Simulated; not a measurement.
# Au4Si4Eu2, r2SCAN: a self-consistent calculation at fixed positions

Program: an electronic-structure code (development build), plane waves with its own PAW datasets. The cell is a known structure type with other elements put in, at an estimated volume. It was generated, and needn't be a real material.

## Input

Lengths are in Å, energies in eV and positions fractional. Keys for the starting density, mixing and convergence are left out.

```yaml
crystal:
  lattice:
    - [4.2978177, 4.2978177, 0.0]
    - [-4.2978177, 4.2978177, 0.0]
    - [2.14890885, 2.14890885, -5.1061689]
  atoms:
    - { symbol: Au, position: [0.0, 0.75, 0.5] }
    - { symbol: Au, position: [0.5, 0.25, 0.5] }
    - { symbol: Au, position: [0.0, 0.25, 0.5] }
    - { symbol: Au, position: [0.5, 0.75, 0.5] }
    - { symbol: Si, position: [0.39, 0.0, 0.22] }
    - { symbol: Si, position: [0.89, 0.5, 0.22] }
    - { symbol: Si, position: [0.11, 0.5, 0.78] }
    - { symbol: Si, position: [0.61, 0.0, 0.78] }
    - { symbol: Eu, position: [0.0, 0.0, 0.0] }
    - { symbol: Eu, position: [0.5, 0.5, 0.0] }
kpoints:
  mp_grid: { grid: [4, 3, 4], shift: [0.0, 0.5, 0.5] }
magnetization:
  spin_polarized: true
scf:
  occupations: { method: fermi_dirac, width: 0.0171 }
hamiltonian:
  pseudopotentials: { kind: paw }
  xc: r2scan
basis:
  ecutwfc: 500
```

## Result

- Free energy: -72776.4356 eV per cell, -7277.6436 eV per atom (its zero depends on the PAW datasets)
- Energy extrapolated to zero smearing: -72776.4334 eV per cell
- Valence electrons: 126
- k-points at the start of the run: 24 (the crystal's symmetry wasn't imposed)
- Spin: collinear
- Total spin moment of the cell: about 0.0 μB

Electrons near each atom are the smooth valence density's integral over a sphere (radii in Å: Au 1.40, Si 1.40, Eu 1.40). The spheres may overlap, only waves up to 11 Å⁻¹ are summed, and the values aren't ionic charges. The spin moments are the program's own, from other spheres that don't overlap.

| Atom | Electrons | Spin moment, μB |
|---|---|---|
| Au 1 | 18.04 | 0.00 |
| Au 2 | 18.04 | 0.00 |
| Au 3 | 18.04 | 0.00 |
| Au 4 | 18.04 | 0.00 |
| Si 5 | 3.60 | -0.01 |
| Si 6 | 3.60 | 0.01 |
| Si 7 | 3.60 | 0.01 |
| Si 8 | 3.60 | -0.01 |
| Eu 9 | 14.80 | -6.73 |
| Eu 10 | 14.80 | 6.73 |

Long-wave Fourier components of the smooth valence density, as its integral over the cell times exp(-iG·r), in electrons:

| h k l | d, Å | Re | Im |
|---|---|---|---|
| 0 0 1 | 5.106 | -34.5 | 0.00 |
| 1 1 0 | 3.961 | 17.8 | 0.00 |
| 1 1 1 | 3.961 | 17.8 | 0.00 |
| 1 -1 0 | 3.961 | 17.8 | 0.00 |
| 1 -1 1 | 3.961 | 17.8 | 0.00 |
| 0 2 0 | 3.039 | -23.5 | 0.00 |
| 2 0 1 | 3.039 | -23.5 | 0.00 |
| 1 1 2 | 2.668 | 18.5 | 0.00 |
| 1 1 -1 | 2.668 | 18.5 | 0.00 |
| 1 -1 2 | 2.668 | 18.5 | 0.00 |
| 1 -1 -1 | 2.668 | 18.5 | 0.00 |
| 0 2 1 | 2.611 | 58.3 | 0.00 |
| 0 2 -1 | 2.611 | 58.3 | 0.00 |
| 2 0 0 | 2.611 | 58.3 | 0.00 |

This state isn't known to be the ground state.
